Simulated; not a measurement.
# Mn2O4H2, PBE with spin-orbit coupling: a self-consistent calculation at fixed positions

Program: an electronic-structure code (development build), plane waves with its own PAW datasets. The cell is a known structure type with other elements put in, at an estimated volume. It was generated, and needn't be a real material.

## Input

Lengths are in Å, energies in eV and positions fractional. Keys for the starting density, mixing and convergence are left out.

```yaml
crystal:
  lattice:
    - [4.670726, 0.0, 0.0]
    - [0.0, 4.186751, 0.0]
    - [0.0, 0.0, 2.806943]
  atoms:
    - { symbol: Mn, position: [0.0, 0.2749, 0.0], spin: 4.5, spin_axis: [-0.03252, 0.73188, -0.68066] }
    - { symbol: Mn, position: [0.5, 0.7251, 0.5], spin: 4.5, spin_axis: [-0.03252, 0.73188, -0.68066] }
    - { symbol: O, position: [0.344, 0.4987, 0.0] }
    - { symbol: O, position: [0.844, 0.5013, 0.5] }
    - { symbol: O, position: [0.647, 0.9992, 0.0] }
    - { symbol: O, position: [0.147, 0.0008, 0.5] }
    - { symbol: H, position: [0.5166, 0.1998, 0.0] }
    - { symbol: H, position: [0.0166, 0.8002, 0.5] }
kpoints:
  mp_grid: { grid: [4, 4, 6], shift: [0.0, 0.0, 0.5] }
magnetization:
  noncollinear: true
  spin_orbit: true
scf:
  occupations: { method: fermi_dirac, width: 0.0717 }
hamiltonian:
  pseudopotentials: { kind: paw_fr }
  xc: pbe
basis:
  ecutwfc: 420
```

## Result

- Free energy: -10099.8174 eV per cell, -1262.4772 eV per atom (its zero depends on the PAW datasets)
- Energy extrapolated to zero smearing: -10099.7818 eV per cell
- Valence electrons: 56
- k-points at the start of the run: 96
- Spin: spinor wavefunctions
- Total spin moment of the cell: about (0.0, 0.1, 0.0) μB

Electrons near each atom are the smooth valence density's integral over a sphere (radii in Å: Mn 1.40, O 0.95, H 0.66). The spheres may overlap, only waves up to 11 Å⁻¹ are summed, and the values aren't ionic charges. The spin moments are the program's own, under a smooth weight round each atom that overlaps its neighbours', so an atom can show some of a neighbour's spin and they needn't add up to the total.

| Atom | Electrons | Spin moment (x, y, z), μB |
|---|---|---|
| Mn 1 | 16.06 | -1.98, 0.05, -0.03 |
| Mn 2 | 16.06 | 1.98, 0.08, 0.04 |
| O 3 | 5.86 | 0.16, 0.02, 0.00 |
| O 4 | 5.86 | -0.16, 0.01, 0.00 |
| O 5 | 5.92 | 0.13, 0.01, 0.00 |
| O 6 | 5.92 | -0.13, 0.01, 0.00 |
| H 7 | 0.95 | 0.01, 0.00, 0.00 |
| H 8 | 0.95 | -0.01, 0.00, 0.00 |

Long-wave Fourier components of the smooth valence density, as its integral over the cell times exp(-iG·r), in electrons:

| h k l | d, Å | Re | Im |
|---|---|---|---|
| 0 1 0 | 4.187 | -3.36 | 0.00 |
| 1 1 0 | 3.118 | 0.03 | -19.8 |
| 1 -1 0 | 3.118 | -0.03 | 19.8 |
| 1 0 1 | 2.406 | 8.18 | -0.19 |
| 1 0 -1 | 2.406 | 8.18 | -0.19 |
| 2 0 0 | 2.335 | 13.4 | -0.46 |
| 0 1 1 | 2.332 | 0.00 | -17.9 |
| 0 1 -1 | 2.332 | 0.00 | -17.9 |
| 0 2 0 | 2.093 | -2.56 | 0.00 |
| 1 1 1 | 2.086 | -2.98 | 10.5 |
| 1 1 -1 | 2.086 | -2.98 | 10.5 |
| 1 -1 1 | 2.086 | -2.98 | 10.5 |
| 1 -1 -1 | 2.086 | -2.98 | 10.5 |
| 2 1 0 | 2.039 | -1.52 | -11.8 |

This state isn't known to be the ground state.
